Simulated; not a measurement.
# Ru2Zn6, PBE +U: a self-consistent calculation at fixed positions

Program: an electronic-structure code (development build), plane waves with its own PAW datasets. The cell is strained, with displaced atoms. It was generated, and needn't be a real material.

## Input

Lengths are in Å, energies in eV and positions fractional. Keys for the starting density, mixing and convergence are left out.

```yaml
crystal:
  lattice:
    - [-0.024751, 3.878263, 0.065261]
    - [3.821953, -0.024751, -0.017045]
    - [1.933764, 1.792121, -7.663362]
  atoms:
    - { symbol: Ru, position: [0.149208, 0.129899, 0.755502] }
    - { symbol: Ru, position: [0.857869, 0.86994, 0.238753] }
    - { symbol: Zn, position: [0.53622, 0.994626, 0.987996] }
    - { symbol: Zn, position: [0.018609, 0.510366, 0.016184] }
    - { symbol: Zn, position: [0.744948, 0.202045, 0.530308] }
    - { symbol: Zn, position: [0.241808, 0.708839, 0.503396] }
    - { symbol: Zn, position: [0.592658, 0.535259, 0.767403] }
    - { symbol: Zn, position: [0.402412, 0.413798, 0.245864] }
kpoints:
  mp_grid: { grid: [5, 5, 3], shift: [0.5, 0.5, 0.0] }
magnetization:
  spin_polarized: false
scf:
  occupations: { method: fermi_dirac }
  lower_state_search: "off"
hamiltonian:
  pseudopotentials: { kind: paw }
  xc: pbe
  hubbard:
    projectors: all-electron-ortho-atomic
    sites: [{ species: Ru, l: d, u_eff: 2.74 }]
basis:
  ecutwfc: 420
```

## Result

- Free energy: -31667.3401 eV per cell, -3958.4175 eV per atom (its zero depends on the PAW datasets)
- Energy extrapolated to zero smearing: -31667.2882 eV per cell
- Valence electrons: 104
- k-points at the start of the run: 38
- Spin: not polarised

Electrons near each atom are the smooth valence density's integral over a sphere (radii in Å: Ru 1.40, Zn 1.40). The spheres may overlap, only waves up to 11 Å⁻¹ are summed, and the values aren't ionic charges.

| Atom | Electrons |
|---|---|
| Ru 1 | 15.35 |
| Ru 2 | 15.19 |
| Zn 3 | 11.59 |
| Zn 4 | 11.54 |
| Zn 5 | 11.40 |
| Zn 6 | 11.40 |
| Zn 7 | 11.64 |
| Zn 8 | 11.48 |

Eigenvalues of the Hubbard occupation matrices (for one spin):

- Ru 1 4d: 0.81 0.81 0.83 0.84 0.85
- Ru 2 4d: 0.80 0.81 0.82 0.83 0.84

Long-wave Fourier components of the smooth valence density, as the integral over the cell of the density times exp(-iG·r), in electrons:

| h k l | d, Å | Re | Im |
|---|---|---|---|
| 0 0 1 | 7.684 | 3.15 | 2.03 |
| 0 0 2 | 3.842 | -5.13 | -3.72 |
| 1 0 0 | 3.789 | -1.02 | 0.46 |
| 1 0 1 | 3.728 | 5.64 | -0.25 |
| 0 1 1 | 3.716 | 10.8 | 2.15 |
| 0 1 0 | 3.701 | -1.00 | -1.74 |
| 1 0 -1 | 3.143 | -5.05 | 3.77 |
| 0 1 2 | 3.076 | 0.47 | 4.38 |
| 0 1 -1 | 3.050 | -10.3 | -0.04 |
| 1 0 2 | 3.041 | 4.92 | -3.55 |
| 1 -1 0 | 2.739 | 1.85 | 3.62 |
| 1 1 1 | 2.704 | -0.30 | 1.55 |
| 1 -1 -1 | 2.605 | -2.79 | 0.39 |
| 1 1 0 | 2.565 | 5.19 | 9.28 |

This state isn't known to be the ground state.
